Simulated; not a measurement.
# Br2Mo4, HSE06: a self-consistent calculation at fixed positions

Program: an electronic-structure code (development build), plane waves with its own PAW datasets. The cell is a known structure type with other elements put in, then strained and with its atoms displaced. It was generated, and needn't be a real material.

## Input

Lengths are in Å, energies in eV and positions fractional. Keys for the starting density, mixing and convergence are left out.

```yaml
crystal:
  lattice:
    - [-0.121588, 3.956321, 4.061863]
    - [3.945609, 0.049104, 3.891171]
    - [4.074352, 3.914372, -0.079639]
  atoms:
    - { symbol: Br, position: [0.015461, 0.995721, 0.00109] }
    - { symbol: Br, position: [0.2414, 0.253786, 0.254737] }
    - { symbol: Mo, position: [0.625612, 0.621214, 0.634782], spin: 2.0 }
    - { symbol: Mo, position: [0.115908, 0.63992, 0.618345], spin: 2.0 }
    - { symbol: Mo, position: [0.626543, 0.636042, 0.122584], spin: 2.0 }
    - { symbol: Mo, position: [0.627277, 0.126578, 0.61405], spin: 2.0 }
kpoints:
  mp_grid: { grid: [4, 4, 4], shift: [0, 0, 0] }
magnetization:
  spin_polarized: true
scf:
  occupations: { method: fermi_dirac }
hamiltonian:
  pseudopotentials: { kind: paw }
  xc: hse06
basis:
  ecutwfc: 420
```

## Result

- Free energy: -25392.9792 eV per cell, -4232.1632 eV per atom (its zero depends on the PAW datasets)
- Energy extrapolated to zero smearing: -25392.9209 eV per cell
- Valence electrons: 70
- k-points at the start of the run: 36
- Spin: collinear
- Total spin moment of the cell: about 0.6 μB

Electrons near each atom are the smooth valence density's integral over a sphere (radii in Å: Br 1.40, Mo 1.40). The spheres may overlap, only waves up to 11 Å⁻¹ are summed, and the values aren't ionic charges. The spin moments are the program's own, from other spheres that don't overlap.

| Atom | Electrons | Spin moment, μB |
|---|---|---|
| Br 1 | 6.00 | -0.02 |
| Br 2 | 6.00 | -0.01 |
| Mo 3 | 12.52 | -1.86 |
| Mo 4 | 12.46 | 2.11 |
| Mo 5 | 12.49 | 2.11 |
| Mo 6 | 12.56 | -1.81 |

Long-wave Fourier components of the smooth valence density, as its integral over the cell times exp(-iG·r), in electrons:

| h k l | d, Å | Re | Im |
|---|---|---|---|
| 1 0 0 | 4.741 | -9.53 | 10.6 |
| 0 0 1 | 4.674 | -10.7 | 10.0 |
| 1 1 1 | 4.559 | -10.0 | -10.8 |
| 0 1 0 | 4.483 | -9.28 | 11.2 |
| 0 1 1 | 4.065 | -0.95 | 0.31 |
| 1 1 0 | 4.010 | -0.01 | -0.39 |
| 1 0 1 | 3.910 | -1.17 | -0.54 |
| 1 0 -1 | 2.947 | 5.65 | -0.17 |
| 2 1 1 | 2.832 | 5.32 | -0.74 |
| 1 1 2 | 2.822 | 5.28 | 1.96 |
| 1 -1 0 | 2.814 | 5.32 | -0.93 |
| 1 2 1 | 2.770 | 5.01 | -1.85 |
| 0 1 -1 | 2.768 | 5.08 | 0.84 |
| 1 -1 -1 | 2.485 | 10.0 | 10.4 |

This state isn't known to be the ground state.
